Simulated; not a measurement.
# Sn6As2, a composed functional: a self-consistent calculation at fixed positions

Program: an electronic-structure code (development build), plane waves with its own PAW datasets. The cell is disordered. It was generated, and needn't be a real material.

## Input

Lengths are in Å, energies in eV and positions fractional. Keys for the starting density, mixing and convergence are left out.

```yaml
crystal:
  lattice:
    - [5.615938, -0.457856, -0.532418]
    - [0.628497, 7.282609, 0.168475]
    - [-0.661141, -1.242166, 6.225567]
  atoms:
    - { symbol: Sn, position: [0.612426, 0.956958, 0.016259] }
    - { symbol: Sn, position: [0.608953, 0.412929, 0.010841] }
    - { symbol: Sn, position: [0.101711, 0.763121, 0.724408] }
    - { symbol: Sn, position: [0.540802, 0.875057, 0.487869] }
    - { symbol: Sn, position: [0.941828, 0.216316, 0.501138] }
    - { symbol: Sn, position: [0.11164, 0.18536, 0.0189] }
    - { symbol: As, position: [0.373498, 0.457123, 0.434908] }
    - { symbol: As, position: [0.02241, 0.713277, 0.216002] }
kpoints:
  mp_grid: { grid: [3, 3, 3], shift: [0.5, 0.0, 0.0] }
magnetization:
  spin_polarized: false
scf:
  occupations: { method: gaussian, width: 0.1453 }
  lower_state_search: "off"
hamiltonian:
  pseudopotentials: { kind: paw }
  xc: { exchange: r2scan, correlation: pbesol }
basis:
  ecutwfc: 500
```

## Result

- Free energy: -46022.8426 eV per cell, -5752.8553 eV per atom (its zero depends on the PAW datasets)
- Energy extrapolated to zero smearing: -46022.8149 eV per cell
- Valence electrons: 114
- k-points at the start of the run: 14
- Spin: not polarised

Electrons near each atom are the smooth valence density's integral over a sphere (radii in Å: Sn 1.40, As 1.40). The spheres may overlap, only waves up to 11 Å⁻¹ are summed, and the values aren't ionic charges.

| Atom | Electrons |
|---|---|
| Sn 1 | 12.06 |
| Sn 2 | 11.98 |
| Sn 3 | 12.00 |
| Sn 4 | 12.01 |
| Sn 5 | 11.96 |
| Sn 6 | 12.05 |
| As 7 | 13.73 |
| As 8 | 13.71 |

Long-wave Fourier components of the smooth valence density, as its integral over the cell times exp(-iG·r), in electrons:

| h k l | d, Å | Re | Im |
|---|---|---|---|
| 0 1 0 | 7.188 | 2.22 | 4.24 |
| 0 0 1 | 6.174 | 0.47 | -11.0 |
| 1 0 0 | 5.566 | 3.78 | -3.69 |
| 0 1 -1 | 5.174 | 6.80 | -13.2 |
| 1 0 -1 | 4.566 | -0.27 | 7.80 |
| 1 -1 0 | 4.468 | 0.70 | 8.79 |
| 1 1 0 | 4.337 | 6.17 | 9.60 |
| 0 1 1 | 4.310 | 5.20 | 1.25 |
| 1 1 -1 | 4.062 | -12.5 | -8.05 |
| 1 0 1 | 3.805 | 2.79 | 9.17 |
| 1 -1 -1 | 3.676 | 2.29 | -15.4 |
| 0 2 0 | 3.594 | -12.2 | 14.0 |
| 1 -1 1 | 3.566 | 4.30 | -25.1 |
| 0 2 -1 | 3.387 | 7.55 | -2.26 |

This state isn't known to be the ground state.
